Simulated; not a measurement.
# NaBeH3, r2SCAN: a self-consistent calculation at fixed positions

Program: an electronic-structure code (development build), plane waves with its own PAW datasets. The cell is strained, with displaced atoms. It was generated, and needn't be a real material.

## Input

Lengths are in Å, energies in eV and positions fractional. Keys for the starting density, mixing and convergence are left out.

```yaml
crystal:
  lattice:
    - [3.258141, 0.02117, 0.010359]
    - [0.02117, 3.237863, -0.00652]
    - [0.010359, -0.00652, 3.243695]
  atoms:
    - { symbol: Na, position: [0.478271, 0.544701, 0.497168] }
    - { symbol: Be, position: [0.021272, 0.04018, 0.029649] }
    - { symbol: H, position: [0.016043, 0.036756, 0.48743] }
    - { symbol: H, position: [0.481228, 0.007747, 0.984668] }
    - { symbol: H, position: [0.011678, 0.510697, 0.057754] }
kpoints:
  mp_grid: { grid: [6, 6, 6], shift: [0.0, 0.0, 0.0] }
magnetization:
  spin_polarized: false
scf:
  occupations: { method: fermi_dirac }
  lower_state_search: "off"
hamiltonian:
  pseudopotentials: { kind: paw }
  xc: r2scan
basis:
  ecutwfc: 500
```

## Result

- Free energy: -1630.1756 eV per cell, -326.0351 eV per atom (its zero depends on the PAW datasets)
- Energy extrapolated to zero smearing: -1630.1756 eV per cell
- Valence electrons: 14
- k-points at the start of the run: 112
- Spin: not polarised

Electrons near each atom are the smooth valence density's integral over a sphere (radii in Å: Na 1.40, Be 1.31, H 0.66). The spheres may overlap, only waves up to 11 Å⁻¹ are summed, and the values aren't ionic charges.

| Atom | Electrons |
|---|---|
| Na 1 | 8.52 |
| Be 2 | 2.33 |
| H 3 | 0.75 |
| H 4 | 0.74 |
| H 5 | 0.74 |

Long-wave Fourier components of the smooth valence density, as its integral over the cell times exp(-iG·r), in electrons:

| h k l | d, Å | Re | Im |
|---|---|---|---|
| 1 0 0 | 3.258 | -5.37 | -1.30 |
| 0 0 1 | 3.244 | -5.49 | -0.55 |
| 0 1 0 | 3.238 | -5.20 | 1.56 |
| 1 1 0 | 2.312 | 5.31 | -1.13 |
| 1 0 1 | 2.306 | 5.28 | 0.40 |
| 0 1 -1 | 2.296 | 5.17 | -1.80 |
| 1 0 -1 | 2.291 | 5.32 | 0.96 |
| 0 1 1 | 2.287 | 5.19 | -1.28 |
| 1 -1 0 | 2.282 | 4.87 | 2.35 |
| 1 1 1 | 1.884 | -6.41 | 0.82 |
| 1 1 -1 | 1.881 | -6.37 | 0.90 |
| 1 -1 1 | 1.873 | -5.92 | -2.23 |
| 1 -1 -1 | 1.860 | -5.99 | -2.15 |
| 2 0 0 | 1.629 | 5.26 | 1.17 |

This state isn't known to be the ground state.
